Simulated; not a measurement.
# Sn2Tm2Au2Li6Br2O2, PBE: a self-consistent calculation at fixed positions

Program: an electronic-structure code (development build), plane waves with its own PAW datasets. The cell is a stack of two films. It was generated, and needn't be a real material.

## Input

Lengths are in Å, energies in eV and positions fractional. Keys for the starting density, mixing and convergence are left out.

```yaml
crystal:
  lattice:
    - [4.3609, 0.069469, -0.003821]
    - [0.069469, 4.189595, 0.0143]
    - [-0.013092, 0.048998, 14.486114]
  atoms:
    - { symbol: Sn, position: [0.952022, 0.484789, 0.188434] }
    - { symbol: Sn, position: [0.443555, 0.981172, 0.440705] }
    - { symbol: Tm, position: [0.440625, 0.980935, 0.185979] }
    - { symbol: Tm, position: [0.946103, 0.476103, 0.441198] }
    - { symbol: Au, position: [0.451058, 0.486928, 0.06231] }
    - { symbol: Au, position: [0.953692, 0.976264, 0.314933] }
    - { symbol: Li, position: [0.564851, 0.99316, 0.680872] }
    - { symbol: Li, position: [0.55964, 0.98819, 0.918575] }
    - { symbol: Li, position: [0.065412, 0.993703, 0.562914] }
    - { symbol: Li, position: [0.069319, 0.985917, 0.799272] }
    - { symbol: Li, position: [0.555106, 0.484796, 0.560745] }
    - { symbol: Li, position: [0.555737, 0.485692, 0.801675] }
    - { symbol: Br, position: [0.057064, 0.481383, 0.679924] }
    - { symbol: Br, position: [0.063885, 0.482348, 0.918485] }
    - { symbol: O, position: [0.5626, 0.990235, 0.560788] }
    - { symbol: O, position: [0.558204, 0.989335, 0.798912] }
kpoints:
  mp_grid: { grid: [4, 4, 2], shift: [0.0, 0.0, 0.0] }
magnetization:
  spin_polarized: false
scf:
  occupations: { method: fermi_dirac }
  lower_state_search: "off"
hamiltonian:
  pseudopotentials: { kind: paw }
  xc: pbe
basis:
  ecutwfc: 420
```

## Result

- Free energy: -72107.0400 eV per cell, -4506.6900 eV per atom (its zero depends on the PAW datasets)
- Energy extrapolated to zero smearing: -72106.6602 eV per cell
- Valence electrons: 156
- k-points at the start of the run: 20
- Spin: not polarised

Electrons near each atom are the smooth valence density's integral over a sphere (radii in Å: Sn 1.40, Tm 1.40, Au 1.40, Li 1.40, Br 1.40, O 0.95). The spheres may overlap, only waves up to 11 Å⁻¹ are summed, and the values aren't ionic charges.

| Atom | Electrons |
|---|---|
| Sn 1 | 12.44 |
| Sn 2 | 12.98 |
| Tm 3 | 21.11 |
| Tm 4 | 21.20 |
| Au 5 | 17.94 |
| Au 6 | 18.09 |
| Li 7 | 4.35 |
| Li 8 | 3.35 |
| Li 9 | 3.12 |
| Li 10 | 2.85 |
| Li 11 | 3.19 |
| Li 12 | 2.94 |
| Br 13 | 6.16 |
| Br 14 | 6.13 |
| O 15 | 5.84 |
| O 16 | 5.69 |

Long-wave Fourier components of the smooth valence density, as its integral over the cell times exp(-iG·r), in electrons:

| h k l | d, Å | Re | Im |
|---|---|---|---|
| 0 0 1 | 14.486 | -12.9 | -41.6 |
| 0 0 2 | 7.243 | -0.44 | -1.16 |
| 0 0 3 | 4.829 | -26.2 | -16.7 |
| 1 0 0 | 4.359 | -5.25 | 0.55 |
| 0 1 0 | 4.188 | 6.07 | 0.45 |
| 1 0 -1 | 4.176 | -23.2 | -3.80 |
| 1 0 1 | 4.172 | -26.3 | -18.6 |
| 0 1 1 | 4.030 | -10.2 | -8.05 |
| 0 1 -1 | 4.016 | -14.5 | 7.62 |
| 1 0 -2 | 3.738 | 2.09 | -31.4 |
| 1 0 2 | 3.732 | -17.1 | 28.2 |
| 0 1 2 | 3.636 | -30.9 | 3.20 |
| 0 0 4 | 3.622 | 0.54 | 19.8 |
| 0 1 -2 | 3.615 | -29.8 | -11.4 |

This state isn't known to be the ground state.
